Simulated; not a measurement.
# H4Cl4Er3Tm, PBE: a self-consistent calculation at fixed positions

Program: an electronic-structure code (development build), plane waves with its own PAW datasets. The cell is a crystal's, with a point defect. It was generated, and needn't be a real material.

## Input

Lengths are in Å, energies in eV and positions fractional. Keys for the starting density, mixing and convergence are left out.

```yaml
crystal:
  lattice:
    - [5.527097, 3.175679, 0.000371]
    - [-1.837122, 3.166597, 0.030373]
    - [1.80567, 1.123164, 8.999275]
  atoms:
    - { symbol: H, position: [0.303895, 0.504429, 0.589471] }
    - { symbol: H, position: [0.793147, 0.007973, 0.603846] }
    - { symbol: H, position: [0.201053, 0.011171, 0.397723] }
    - { symbol: H, position: [0.688756, 0.51469, 0.401912] }
    - { symbol: Cl, position: [0.117447, 0.469031, 0.159094] }
    - { symbol: Cl, position: [0.62386, 0.001142, 0.167352] }
    - { symbol: Cl, position: [0.39424, 0.999025, 0.827747] }
    - { symbol: Cl, position: [0.89773, 0.498504, 0.842167] }
    - { symbol: Er, position: [0.389819, 0.498785, 0.355074] }
    - { symbol: Tm, position: [0.879545, 0.982969, 0.353342] }
    - { symbol: Er, position: [0.104507, 0.007537, 0.639256] }
    - { symbol: Er, position: [0.601221, 0.482766, 0.647349] }
kpoints:
  mp_grid: { grid: [3, 5, 2], shift: [0.5, 0.0, 0.0] }
magnetization:
  spin_polarized: false
scf:
  occupations: { method: cold, width: 0.1447 }
  lower_state_search: "off"
hamiltonian:
  pseudopotentials: { kind: paw }
  xc: pbe
basis:
  ecutwfc: 420
```

## Result

- Free energy: -53565.1971 eV per cell, -4463.7664 eV per atom (its zero depends on the PAW datasets)
- Energy extrapolated to zero smearing: -53565.2502 eV per cell
- Valence electrons: 121
- k-points at the start of the run: 16
- Spin: not polarised

Electrons near each atom are the smooth valence density's integral over a sphere (radii in Å: H 0.66, Cl 1.28, Er 1.40, Tm 1.40). The spheres may overlap, only waves up to 11 Å⁻¹ are summed, and the values aren't ionic charges.

| Atom | Electrons |
|---|---|
| H 1 | 0.73 |
| H 2 | 0.72 |
| H 3 | 0.72 |
| H 4 | 0.73 |
| Cl 5 | 6.24 |
| Cl 6 | 6.28 |
| Cl 7 | 6.29 |
| Cl 8 | 6.24 |
| Er 9 | 20.14 |
| Tm 10 | 20.98 |
| Er 11 | 20.09 |
| Er 12 | 20.12 |

Long-wave Fourier components of the smooth valence density, as its integral over the cell times exp(-iG·r), in electrons:

| h k l | d, Å | Re | Im |
|---|---|---|---|
| 0 0 1 | 8.998 | -41.4 | -1.20 |
| 1 0 0 | 6.204 | -0.17 | 1.42 |
| 1 0 1 | 5.764 | 2.18 | -0.96 |
| 1 0 -1 | 4.634 | -1.16 | 0.78 |
| 0 0 2 | 4.499 | -25.9 | 0.75 |
| 1 0 2 | 4.120 | -0.30 | -1.61 |
| 0 1 0 | 3.660 | 1.23 | -1.71 |
| 0 1 1 | 3.410 | 1.00 | -1.32 |
| 0 1 -1 | 3.371 | -4.19 | 1.38 |
| 1 0 -2 | 3.299 | 3.57 | -1.60 |
| 2 0 1 | 3.165 | 29.3 | 3.85 |
| 1 -1 0 | 3.163 | 38.1 | 1.78 |
| 1 1 0 | 3.142 | 35.5 | 4.67 |
| 2 0 0 | 3.102 | 11.7 | 1.72 |

This state isn't known to be the ground state.
